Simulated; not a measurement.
# O4Rh2, PBE: a self-consistent calculation at fixed positions

Program: an electronic-structure code (development build), plane waves with its own PAW datasets. The cell is strained, with displaced atoms. It was generated, and needn't be a real material.

## Input

Lengths are in Å, energies in eV and positions fractional. Keys for the starting density, mixing and convergence are left out.

```yaml
crystal:
  lattice:
    - [4.406127, -0.047522, 0.027943]
    - [-0.047522, 4.414771, -0.009956]
    - [0.019235, -0.006853, 3.032872]
  atoms:
    - { symbol: O, position: [0.309352, 0.307633, 0.996277] }
    - { symbol: O, position: [0.192719, 0.800681, 0.493128] }
    - { symbol: O, position: [0.704376, 0.68364, 0.010936] }
    - { symbol: O, position: [0.797814, 0.189782, 0.505786] }
    - { symbol: Rh, position: [0.99055, 0.987818, 0.022141] }
    - { symbol: Rh, position: [0.496857, 0.511613, 0.489363] }
kpoints:
  mp_grid: { grid: [4, 4, 6], shift: [0.0, 0.5, 0.0] }
magnetization:
  spin_polarized: false
scf:
  occupations: { method: fermi_dirac, width: 0.0221 }
  lower_state_search: "off"
hamiltonian:
  pseudopotentials: { kind: paw }
  xc: pbe
basis:
  ecutwfc: 420
```

## Result

- Free energy: -15069.8222 eV per cell, -2511.6370 eV per atom (its zero depends on the PAW datasets)
- Energy extrapolated to zero smearing: -15069.8195 eV per cell
- Valence electrons: 58
- k-points at the start of the run: 48
- Spin: not polarised

Electrons near each atom are the smooth valence density's integral over a sphere (radii in Å: O 0.95, Rh 1.40). The spheres may overlap, only waves up to 11 Å⁻¹ are summed, and the values aren't ionic charges.

| Atom | Electrons |
|---|---|
| O 1 | 5.75 |
| O 2 | 5.79 |
| O 3 | 5.86 |
| O 4 | 5.73 |
| Rh 5 | 17.33 |
| Rh 6 | 17.39 |

Long-wave Fourier components of the smooth valence density, as its integral over the cell times exp(-iG·r), in electrons:

| h k l | d, Å | Re | Im |
|---|---|---|---|
| 0 1 0 | 4.414 | -0.40 | 1.94 |
| 1 0 0 | 4.405 | -0.01 | 0.76 |
| 1 -1 0 | 3.152 | 23.7 | 0.20 |
| 1 1 0 | 3.085 | 23.5 | 1.54 |
| 0 0 1 | 3.033 | -0.10 | -2.40 |
| 1 0 1 | 2.513 | 12.8 | 0.11 |
| 0 1 -1 | 2.505 | 11.3 | 0.42 |
| 0 1 1 | 2.494 | 12.8 | -0.70 |
| 1 0 -1 | 2.483 | 12.4 | 1.31 |
| 0 2 0 | 2.207 | 5.22 | -0.52 |
| 2 0 0 | 2.203 | 4.65 | 1.35 |
| 1 -1 1 | 2.199 | 11.7 | -3.03 |
| 1 -1 -1 | 2.172 | 11.9 | 0.37 |
| 1 1 1 | 2.169 | -11.8 | -0.33 |

This state isn't known to be the ground state.
